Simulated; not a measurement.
# Ba2P2Ag2, a composed functional: a self-consistent calculation at fixed positions

Program: an electronic-structure code (development build), plane waves with its own PAW datasets. The cell is strained, with displaced atoms. It was generated, and needn't be a real material. It carries a charge of -2 e.

## Input

Lengths are in Å, energies in eV and positions fractional. Keys for the starting density, mixing and convergence are left out.

```yaml
crystal:
  lattice:
    - [2.247291, 3.908303, 0.005045]
    - [-2.256456, 3.913595, 0.007817]
    - [-0.005443, 0.014581, 8.885165]
  atoms:
    - { symbol: Ba, position: [0.986987, 0.007376, 0.996576] }
    - { symbol: Ba, position: [0.008346, 0.997186, 0.498613] }
    - { symbol: P, position: [0.343076, 0.327207, 0.250062] }
    - { symbol: P, position: [0.679236, 0.649167, 0.749073] }
    - { symbol: Ag, position: [0.336186, 0.327245, 0.748057] }
    - { symbol: Ag, position: [0.662007, 0.654724, 0.244745] }
kpoints:
  mp_grid: { grid: [5, 5, 2], shift: [0.0, 0.5, 0.5] }
magnetization:
  spin_polarized: false
scf:
  occupations: { method: fermi_dirac }
  lower_state_search: "off"
hamiltonian:
  pseudopotentials: { kind: paw }
  xc:
    exchange: { pbe: { weight: 1.0, kappa: 0.49, mu: 0.1355 } }
    correlation: pbesol
total_charge: -2
basis:
  ecutwfc: 420
```

## Result

- Free energy: -28262.3325 eV per cell, -4710.3887 eV per atom (its zero depends on the PAW datasets)
- Energy extrapolated to zero smearing: -28262.2566 eV per cell
- Valence electrons: 70
- k-points at the start of the run: 25
- Spin: not polarised

Electrons near each atom are the smooth valence density's integral over a sphere (radii in Å: Ba 1.40, P 1.39, Ag 1.40). The spheres may overlap, only waves up to 11 Å⁻¹ are summed, and the values aren't ionic charges.

| Atom | Electrons |
|---|---|
| Ba 1 | 7.52 |
| Ba 2 | 7.52 |
| P 3 | 4.54 |
| P 4 | 4.54 |
| Ag 5 | 18.26 |
| Ag 6 | 18.26 |

Long-wave Fourier components of the smooth valence density, as the integral over the cell of the density times exp(-iG·r), in electrons:

| h k l | d, Å | Re | Im |
|---|---|---|---|
| 0 0 1 | 8.885 | 0.35 | 0.12 |
| 0 0 2 | 4.443 | -25.8 | -1.09 |
| 1 1 0 | 3.911 | -6.23 | -0.86 |
| 0 1 0 | 3.907 | -8.11 | -1.24 |
| 1 0 0 | 3.899 | -8.05 | 0.26 |
| 1 1 1 | 3.584 | -20.7 | -1.73 |
| 0 1 1 | 3.580 | 19.7 | 1.35 |
| 1 1 -1 | 3.575 | 20.5 | 1.24 |
| 0 1 -1 | 3.573 | -20.1 | -0.86 |
| 1 0 1 | 3.571 | 19.6 | 1.64 |
| 1 0 -1 | 3.570 | -19.9 | 0.65 |
| 0 0 3 | 2.962 | -0.75 | 0.07 |
| 1 1 2 | 2.940 | 19.1 | 1.40 |
| 0 1 2 | 2.938 | 21.5 | 1.60 |

This state isn't known to be the ground state.
